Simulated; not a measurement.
# Pt6Y2, r2SCAN: a self-consistent calculation at fixed positions

Program: an electronic-structure code (development build), plane waves with its own PAW datasets. The cell is a known structure type with other elements put in, at an estimated volume, with no exact symmetry. It was generated, and needn't be a real material.

## Input

Lengths are in Å, energies in eV and positions fractional. Keys for the starting density, mixing and convergence are left out.

```yaml
crystal:
  lattice:
    - [3.11695643, 5.01216939, 0.00060742]
    - [3.16468397, -5.04311453, -0.11842243]
    - [0.08090126, -0.05299629, -4.25344103]
  atoms:
    - { symbol: Pt, position: [0.831721, 0.183952, 0.772351] }
    - { symbol: Pt, position: [0.150635, 0.805176, 0.292619] }
    - { symbol: "Y", position: [0.333676, 0.610583, 0.766998] }
    - { symbol: "Y", position: [0.6258, 0.358262, 0.227412] }
    - { symbol: Pt, position: [0.295053, 0.134419, 0.769117] }
    - { symbol: Pt, position: [0.68022, 0.8753, 0.226533] }
    - { symbol: Pt, position: [0.129183, 0.313945, 0.247854] }
    - { symbol: Pt, position: [0.878472, 0.693017, 0.745069] }
kpoints:
  mp_grid: { grid: [4, 4, 4], shift: [0.5, 0.5, 0.0] }
magnetization:
  spin_polarized: false
scf:
  occupations: { method: fermi_dirac }
  lower_state_search: "off"
hamiltonian:
  pseudopotentials: { kind: paw }
  xc: r2scan
basis:
  ecutwfc: 500
```

## Result

- Free energy: -82945.6534 eV per cell, -10368.2067 eV per atom (its zero depends on the PAW datasets)
- Energy extrapolated to zero smearing: -82945.5865 eV per cell
- Valence electrons: 130
- k-points at the start of the run: 32
- Spin: not polarised

Electrons near each atom are the smooth valence density's integral over a sphere (radii in Å: Pt 1.40, Y 1.40). The spheres may overlap, only waves up to 11 Å⁻¹ are summed, and the values aren't ionic charges.

| Atom | Electrons |
|---|---|
| Pt 1 | 17.22 |
| Pt 2 | 17.23 |
| Y 3 | 9.25 |
| Y 4 | 9.16 |
| Pt 5 | 17.20 |
| Pt 6 | 17.15 |
| Pt 7 | 17.29 |
| Pt 8 | 17.28 |

Long-wave Fourier components of the smooth valence density, as its integral over the cell times exp(-iG·r), in electrons:

| h k l | d, Å | Re | Im |
|---|---|---|---|
| 0 1 0 | 5.347 | 9.10 | -1.16 |
| 1 0 0 | 5.304 | 16.9 | -1.74 |
| 1 -1 0 | 5.026 | 5.14 | 0.96 |
| 0 0 1 | 4.250 | 3.57 | 0.45 |
| 0 1 1 | 3.402 | 9.35 | -5.19 |
| 1 0 1 | 3.348 | -8.51 | 6.30 |
| 1 0 -1 | 3.286 | 2.06 | 1.55 |
| 1 -1 -1 | 3.285 | -10.5 | 3.30 |
| 0 1 -1 | 3.257 | -7.50 | -4.98 |
| 1 -1 1 | 3.208 | 14.0 | 5.82 |
| 1 1 0 | 3.139 | -8.93 | 4.48 |
| 1 -2 0 | 2.967 | -13.7 | 2.14 |
| 2 -1 0 | 2.945 | -13.4 | -4.72 |
| 0 2 0 | 2.673 | -29.2 | -0.28 |

This state isn't known to be the ground state.
